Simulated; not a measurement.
# Sn8Ag6V2, a composed functional: a self-consistent calculation at fixed positions

Program: an electronic-structure code (development build), plane waves with its own PAW datasets. The cell is a known structure type with other elements put in, at an estimated volume. It was generated, and needn't be a real material.

## Input

Lengths are in Å, energies in eV and positions fractional. Keys for the starting density, mixing and convergence are left out.

```yaml
crystal:
  lattice:
    - [8.136479, 0.0, 0.0]
    - [0.0, 7.004737, 0.0]
    - [0.0, 0.0, 6.362786]
  atoms:
    - { symbol: Sn, position: [0.5, 0.1736, 0.8478] }
    - { symbol: Sn, position: [0.0, 0.8264, 0.3478] }
    - { symbol: Sn, position: [0.2239, 0.6804, 0.891] }
    - { symbol: Sn, position: [0.2761, 0.3196, 0.391] }
    - { symbol: Sn, position: [0.7761, 0.6804, 0.891] }
    - { symbol: Sn, position: [0.7239, 0.3196, 0.391] }
    - { symbol: Ag, position: [0.5, 0.8326, 0.9848] }
    - { symbol: Ag, position: [0.0, 0.1674, 0.4848] }
    - { symbol: V, position: [0.0, 0.82961, 0.0] }
    - { symbol: V, position: [0.5, 0.17039, 0.5] }
    - { symbol: Sn, position: [0.0, 0.1296, 0.8952] }
    - { symbol: Sn, position: [0.5, 0.8704, 0.3952] }
    - { symbol: Ag, position: [0.247, 0.3315, 0.9872] }
    - { symbol: Ag, position: [0.253, 0.6685, 0.4872] }
    - { symbol: Ag, position: [0.753, 0.3315, 0.9872] }
    - { symbol: Ag, position: [0.747, 0.6685, 0.4872] }
kpoints:
  mp_grid: { grid: [3, 3, 3], shift: [0.5, 0.5, 0.0] }
magnetization:
  spin_polarized: false
scf:
  occupations: { method: gaussian, width: 0.163 }
  lower_state_search: "off"
hamiltonian:
  pseudopotentials: { kind: paw }
  xc: { exchange: r2scan, correlation: pbesol }
basis:
  ecutwfc: 500
```

## Result

- Free energy: -99875.5906 eV per cell, -6242.2244 eV per atom (its zero depends on the PAW datasets)
- Energy extrapolated to zero smearing: -99875.5021 eV per cell
- Valence electrons: 252
- k-points at the start of the run: 8
- Spin: not polarised

Electrons near each atom are the smooth valence density's integral over a sphere (radii in Å: Sn 1.40, Ag 1.40, V 1.40). The spheres may overlap, only waves up to 11 Å⁻¹ are summed, and the values aren't ionic charges.

| Atom | Electrons |
|---|---|
| Sn 1 | 12.67 |
| Sn 2 | 12.67 |
| Sn 3 | 12.66 |
| Sn 4 | 12.66 |
| Sn 5 | 12.66 |
| Sn 6 | 12.66 |
| Ag 7 | 18.33 |
| Ag 8 | 18.33 |
| V 9 | 13.39 |
| V 10 | 13.39 |
| Sn 11 | 12.67 |
| Sn 12 | 12.67 |
| Ag 13 | 18.38 |
| Ag 14 | 18.38 |
| Ag 15 | 18.38 |
| Ag 16 | 18.38 |

Long-wave Fourier components of the smooth valence density, as its integral over the cell times exp(-iG·r), in electrons:

| h k l | d, Å | Re | Im |
|---|---|---|---|
| 0 1 0 | 7.005 | 2.00 | 0.00 |
| 1 1 0 | 5.309 | 0.00 | 0.35 |
| 1 -1 0 | 5.309 | 0.00 | -0.35 |
| 1 0 1 | 5.012 | 1.50 | -2.95 |
| 1 0 -1 | 5.012 | 1.50 | 2.95 |
| 0 1 1 | 4.710 | 2.31 | -1.84 |
| 0 1 -1 | 4.710 | -2.31 | -1.84 |
| 1 1 1 | 4.076 | -2.17 | -2.33 |
| 1 1 -1 | 4.076 | -2.17 | 2.33 |
| 1 -1 1 | 4.076 | -2.17 | -2.33 |
| 1 -1 -1 | 4.076 | -2.17 | 2.33 |
| 2 0 0 | 4.068 | -7.45 | 0.00 |
| 2 1 0 | 3.518 | 85.8 | 0.00 |
| 2 -1 0 | 3.518 | 85.8 | 0.00 |

This state isn't known to be the ground state.
